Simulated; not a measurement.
# Tl2CdGeAl4, PBE: a self-consistent calculation at fixed positions

Program: an electronic-structure code (development build), plane waves with its own PAW datasets. The cell is a known structure type with other elements put in, then strained and with its atoms displaced. It was generated, and needn't be a real material.

## Input

Lengths are in Å, energies in eV and positions fractional. Keys for the starting density, mixing and convergence are left out.

```yaml
crystal:
  lattice:
    - [-3.744369, 3.76262, 3.095105]
    - [3.759772, -3.727739, 3.072037]
    - [3.642982, 3.626353, -3.053793]
  atoms:
    - { symbol: Tl, position: [0.517635, 0.019716, 0.5178] }
    - { symbol: Tl, position: [0.970403, 0.488406, 0.490842] }
    - { symbol: Cd, position: [0.520254, 0.505999, 0.023777] }
    - { symbol: Ge, position: [0.967842, 0.985113, 0.002287] }
    - { symbol: Al, position: [0.92189, 0.938979, 0.386249] }
    - { symbol: Al, position: [0.041423, 0.393385, 0.009385] }
    - { symbol: Al, position: [0.57654, 0.615726, 0.641768] }
    - { symbol: Al, position: [0.380787, 0.033955, 0.006426] }
kpoints:
  mp_grid: { grid: [4, 4, 4], shift: [0.0, 0.0, 0.5] }
magnetization:
  spin_polarized: false
scf:
  occupations: { method: fermi_dirac }
  lower_state_search: "off"
hamiltonian:
  pseudopotentials: { kind: paw }
  xc: pbe
basis:
  ecutwfc: 420
```

## Result

- Free energy: -37583.0957 eV per cell, -4697.8870 eV per atom (its zero depends on the PAW datasets)
- Energy extrapolated to zero smearing: -37583.0428 eV per cell
- Valence electrons: 72
- k-points at the start of the run: 32
- Spin: not polarised

Electrons near each atom are the smooth valence density's integral over a sphere (radii in Å: Tl 1.40, Cd 1.40, Ge 1.40, Al 1.40). The spheres may overlap, only waves up to 11 Å⁻¹ are summed, and the values aren't ionic charges.

| Atom | Electrons |
|---|---|
| Tl 1 | 11.38 |
| Tl 2 | 11.38 |
| Cd 3 | 19.02 |
| Ge 4 | 13.38 |
| Al 5 | 2.07 |
| Al 6 | 2.04 |
| Al 7 | 2.11 |
| Al 8 | 2.01 |

Long-wave Fourier components of the smooth valence density, as its integral over the cell times exp(-iG·r), in electrons:

| h k l | d, Å | Re | Im |
|---|---|---|---|
| 1 -1 0 | 5.301 | 10.2 | -0.94 |
| 0 0 1 | 5.158 | 9.83 | -2.14 |
| 1 0 0 | 4.761 | -4.78 | 7.40 |
| 0 1 0 | 4.750 | -4.43 | 0.13 |
| 1 0 -1 | 4.726 | -4.75 | 0.48 |
| 0 1 -1 | 4.708 | -4.43 | -0.87 |
| 1 -1 -1 | 3.700 | 40.3 | 3.34 |
| 1 -1 1 | 3.693 | 39.6 | -2.07 |
| 1 1 -1 | 3.083 | 35.3 | 2.91 |
| 2 -1 0 | 2.948 | -3.83 | 4.38 |
| 2 -1 -1 | 2.941 | -4.65 | 6.61 |
| 1 -2 0 | 2.940 | -3.56 | -1.15 |
| 1 -2 1 | 2.928 | -3.50 | 1.22 |
| 1 0 1 | 2.903 | -3.22 | 1.15 |

This state isn't known to be the ground state.
